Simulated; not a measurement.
# Cr2N2, PBE +U: a self-consistent calculation at fixed positions

Program: an electronic-structure code (development build), plane waves with its own PAW datasets. The cell is a known structure type with other elements put in, at an estimated volume. It was generated, and needn't be a real material.

## Input

Lengths are in Å, energies in eV and positions fractional. Keys for the starting density, mixing and convergence are left out.

```yaml
crystal:
  lattice:
    - [2.13757572, 2.13757572, 0.0]
    - [-2.13757572, 2.13757572, 0.0]
    - [0.0, 0.0, 4.27515143]
  atoms:
    - { symbol: Cr, position: [0.0, 0.0, 0.0], spin: 3.0 }
    - { symbol: Cr, position: [0.5, 0.5, 0.5], spin: 3.0 }
    - { symbol: "N", position: [0.0, 0.0, 0.5] }
    - { symbol: "N", position: [0.5, 0.5, 0.0] }
kpoints:
  mp_grid: { grid: [6, 6, 4], shift: [0.5, 0.5, 0.0] }
magnetization:
  spin_polarized: true
scf:
  occupations: { method: gaussian, width: 0.0689 }
hamiltonian:
  pseudopotentials: { kind: paw }
  xc: pbe
  hubbard:
    sites: [{ species: Cr, l: d, u_eff: 2.12 }]
    projectors: all-electron-ortho-atomic
basis:
  ecutwfc: 420
```

## Result

- Free energy: -7522.1867 eV per cell, -1880.5467 eV per atom (its zero depends on the PAW datasets)
- Energy extrapolated to zero smearing: -7522.1867 eV per cell
- Valence electrons: 38
- k-points at the start of the run: 72 (the crystal's symmetry wasn't imposed)
- Spin: collinear
- Total spin moment of the cell: about 0.0 μB

Electrons near each atom are the smooth valence density's integral over a sphere (radii in Å: Cr 1.40, N 1.02). The spheres may overlap, only waves up to 11 Å⁻¹ are summed, and the values aren't ionic charges. The spin moments are the program's own, from other spheres that don't overlap.

| Atom | Electrons | Spin moment, μB |
|---|---|---|
| Cr 1 | 13.62 | -2.45 |
| Cr 2 | 13.62 | 2.45 |
| N 3 | 4.94 | 0.00 |
| N 4 | 4.94 | 0.00 |

Long-wave Fourier components of the smooth valence density, as its integral over the cell times exp(-iG·r), in electrons:

| h k l | d, Å | Re | Im |
|---|---|---|---|
| 0 1 1 | 2.468 | 10.5 | 0.00 |
| 0 1 -1 | 2.468 | 10.5 | 0.00 |
| 1 0 1 | 2.468 | 10.5 | 0.00 |
| 1 0 -1 | 2.468 | 10.5 | 0.00 |
| 1 1 0 | 2.138 | 18.8 | 0.00 |
| 1 -1 0 | 2.138 | 18.8 | 0.00 |
| 0 0 2 | 2.138 | 18.8 | 0.00 |
| 0 2 0 | 1.512 | 11.2 | 0.00 |
| 2 0 0 | 1.512 | 11.2 | 0.00 |
| 1 1 2 | 1.512 | 11.2 | 0.00 |
| 1 1 -2 | 1.512 | 11.2 | 0.00 |
| 1 -1 2 | 1.512 | 11.2 | 0.00 |
| 1 -1 -2 | 1.512 | 11.2 | 0.00 |
| 1 2 1 | 1.289 | 5.51 | 0.00 |

This state isn't known to be the ground state.
